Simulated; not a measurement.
# Lu2N6C3, PBE: a self-consistent calculation at fixed positions

Program: an electronic-structure code (development build), plane waves with its own PAW datasets. The cell matches entry 4332821 of the Crystallography Open Database, at 0.972 times its volume per atom.

## Input

Lengths are in Å, energies in eV and positions fractional. Keys for the starting density, mixing and convergence are left out.

```yaml
crystal:
  lattice:
    - [3.107465, 1.794099, 4.848213]
    - [-3.107465, 1.794099, 4.848213]
    - [0.0, -3.588187, 4.848213]
  atoms:
    - { symbol: Lu, position: [0.1716, 0.1716, 0.1716] }
    - { symbol: Lu, position: [0.8284, 0.8284, 0.8284] }
    - { symbol: "N", position: [0.8193, 0.4075, 0.0093] }
    - { symbol: "N", position: [0.0093, 0.8193, 0.4075] }
    - { symbol: "N", position: [0.4075, 0.0093, 0.8193] }
    - { symbol: "N", position: [0.9907, 0.5925, 0.1807] }
    - { symbol: "N", position: [0.5925, 0.1807, 0.9907] }
    - { symbol: "N", position: [0.1807, 0.9907, 0.5925] }
    - { symbol: C, position: [0.2975, 0.0, 0.7025] }
    - { symbol: C, position: [0.7025, 0.2975, 0.0] }
    - { symbol: C, position: [0.0, 0.7025, 0.2975] }
kpoints:
  mp_grid: { grid: [4, 4, 4], shift: [0.5, 0.5, 0.5] }
magnetization:
  spin_polarized: false
scf:
  occupations: { method: fermi_dirac }
  lower_state_search: "off"
hamiltonian:
  pseudopotentials: { kind: paw }
  xc: pbe
basis:
  ecutwfc: 420
```

## Result

- Free energy: -32529.1992 eV per cell, -2957.1999 eV per atom (its zero depends on the PAW datasets)
- Energy extrapolated to zero smearing: -32529.1992 eV per cell
- Valence electrons: 92
- k-points at the start of the run: 10
- Spin: not polarised

Electrons near each atom are the smooth valence density's integral over a sphere (radii in Å: Lu 1.40, N 1.02, C 1.06). The spheres may overlap, only waves up to 11 Å⁻¹ are summed, and the values aren't ionic charges.

| Atom | Electrons |
|---|---|
| Lu 1 | 23.07 |
| Lu 2 | 23.07 |
| N 3 | 5.46 |
| N 4 | 5.46 |
| N 5 | 5.46 |
| N 6 | 5.46 |
| N 7 | 5.46 |
| N 8 | 5.46 |
| C 9 | 5.40 |
| C 10 | 5.40 |
| C 11 | 5.40 |

Long-wave Fourier components of the smooth valence density, as the integral over the cell of the density times exp(-iG·r), in electrons:

| h k l | d, Å | Re | Im |
|---|---|---|---|
| 0 0 1 | 5.048 | 26.6 | 0.00 |
| 0 1 0 | 5.048 | 26.6 | 0.00 |
| 1 0 0 | 5.048 | 26.6 | 0.00 |
| 1 1 1 | 4.848 | -30.4 | 0.00 |
| 0 1 1 | 4.326 | -23.3 | 0.00 |
| 1 0 1 | 4.326 | -23.3 | 0.00 |
| 1 1 0 | 4.326 | -23.3 | 0.00 |
| 0 1 -1 | 3.107 | 22.8 | -20.3 |
| 1 0 -1 | 3.107 | 22.8 | 20.3 |
| 1 -1 0 | 3.107 | 22.8 | -20.3 |
| 1 2 1 | 3.013 | -10.1 | 0.00 |
| 2 1 1 | 3.013 | -10.1 | 0.00 |
| 1 1 2 | 3.013 | -10.1 | 0.00 |
| 1 1 -1 | 2.646 | 4.42 | 0.00 |

This state isn't known to be the ground state.
